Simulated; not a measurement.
# Ho2S4Rb2, PBE with spin-orbit coupling: a self-consistent calculation at fixed positions

Program: an electronic-structure code (development build), plane waves with its own PAW datasets. The cell is a known structure type with other elements put in, at an estimated volume. It was generated, and needn't be a real material.

## Input

Lengths are in Å, energies in eV and positions fractional. Keys for the starting density, mixing and convergence are left out.

```yaml
crystal:
  lattice:
    - [4.071437, -2.350643, 7.68645]
    - [-2.035718, 3.52597, 0.0]
    - [4.071437, 2.350643, -7.68645]
  atoms:
    - { symbol: Ho, position: [0.0, 0.0, 0.5], spin: 4, spin_axis: [0.45187, 0.26089, -0.85308] }
    - { symbol: Ho, position: [0.5, 0.0, 0.0], spin: -4, spin_axis: [0.45187, 0.26089, -0.85308] }
    - { symbol: S, position: [0.4622, 0.4622, 0.7689] }
    - { symbol: S, position: [0.9622, 0.4622, 0.2689] }
    - { symbol: S, position: [0.0378, 0.5378, 0.7311] }
    - { symbol: S, position: [0.5378, 0.5378, 0.2311] }
    - { symbol: Rb, position: [0.0, 0.0, 0.0] }
    - { symbol: Rb, position: [0.5, 0.0, 0.5] }
kpoints:
  mp_grid: { grid: [3, 5, 3], shift: [0.0, 0.0, 0.0] }
magnetization:
  noncollinear: true
  spin_orbit: true
scf:
  occupations: { method: fermi_dirac }
hamiltonian:
  pseudopotentials: { kind: paw_fr }
  xc: pbe
basis:
  ecutwfc: 420
```

## Result

- Free energy: -32823.1025 eV per cell, -4102.8878 eV per atom (its zero depends on the PAW datasets)
- Energy extrapolated to zero smearing: -32823.0834 eV per cell
- Valence electrons: 84
- k-points at the start of the run: 23
- Spin: spinor wavefunctions
- Total spin moment of the cell: about (0.0, 0.0, 0.0) μB

Electrons near each atom are the smooth valence density's integral over a sphere (radii in Å: Ho 1.40, S 1.32, Rb 1.40). The spheres may overlap, only waves up to 11 Å⁻¹ are summed, and the values aren't ionic charges. The spin moments are the program's own, under a smooth weight round each atom that overlaps its neighbours', so an atom can show some of a neighbour's spin and they needn't add up to the total.

| Atom | Electrons | Spin moment (x, y, z), μB |
|---|---|---|
| Ho 1 | 18.75 | 2.81, 1.88, -0.81 |
| Ho 2 | 18.75 | -2.82, -1.88, 0.79 |
| S 3 | 5.36 | -0.01, -0.01, 0.00 |
| S 4 | 5.36 | 0.01, 0.01, 0.00 |
| S 5 | 5.36 | 0.01, 0.01, 0.00 |
| S 6 | 5.36 | -0.01, -0.01, 0.00 |
| Rb 7 | 7.48 | 0.00, 0.00, 0.00 |
| Rb 8 | 7.48 | 0.00, 0.00, 0.00 |

Long-wave Fourier components of the smooth valence density, as its integral over the cell times exp(-iG·r), in electrons:

| h k l | d, Å | Re | Im |
|---|---|---|---|
| 1 0 -1 | 7.686 | -30.5 | 0.00 |
| 2 0 -2 | 3.843 | 30.2 | 0.00 |
| 1 -1 -1 | 3.486 | -17.8 | 0.00 |
| 1 0 1 | 3.486 | -17.8 | 0.00 |
| 1 -1 1 | 3.486 | -17.8 | 0.00 |
| 0 1 0 | 3.372 | 25.9 | 0.00 |
| 0 0 2 | 3.372 | 25.9 | 0.00 |
| 2 -1 0 | 3.372 | 25.9 | 0.00 |
| 2 0 0 | 3.008 | 45.0 | 0.00 |
| 2 -1 -2 | 3.008 | 45.0 | 0.00 |
| 0 1 -2 | 3.008 | 45.0 | 0.00 |
| 1 1 -1 | 2.801 | -12.8 | 0.00 |
| 1 0 -3 | 2.801 | -12.8 | 0.00 |
| 3 -1 -1 | 2.801 | -12.8 | 0.00 |

This state isn't known to be the ground state. An open f shell has many self-consistent states, and a run often ends in a higher one.
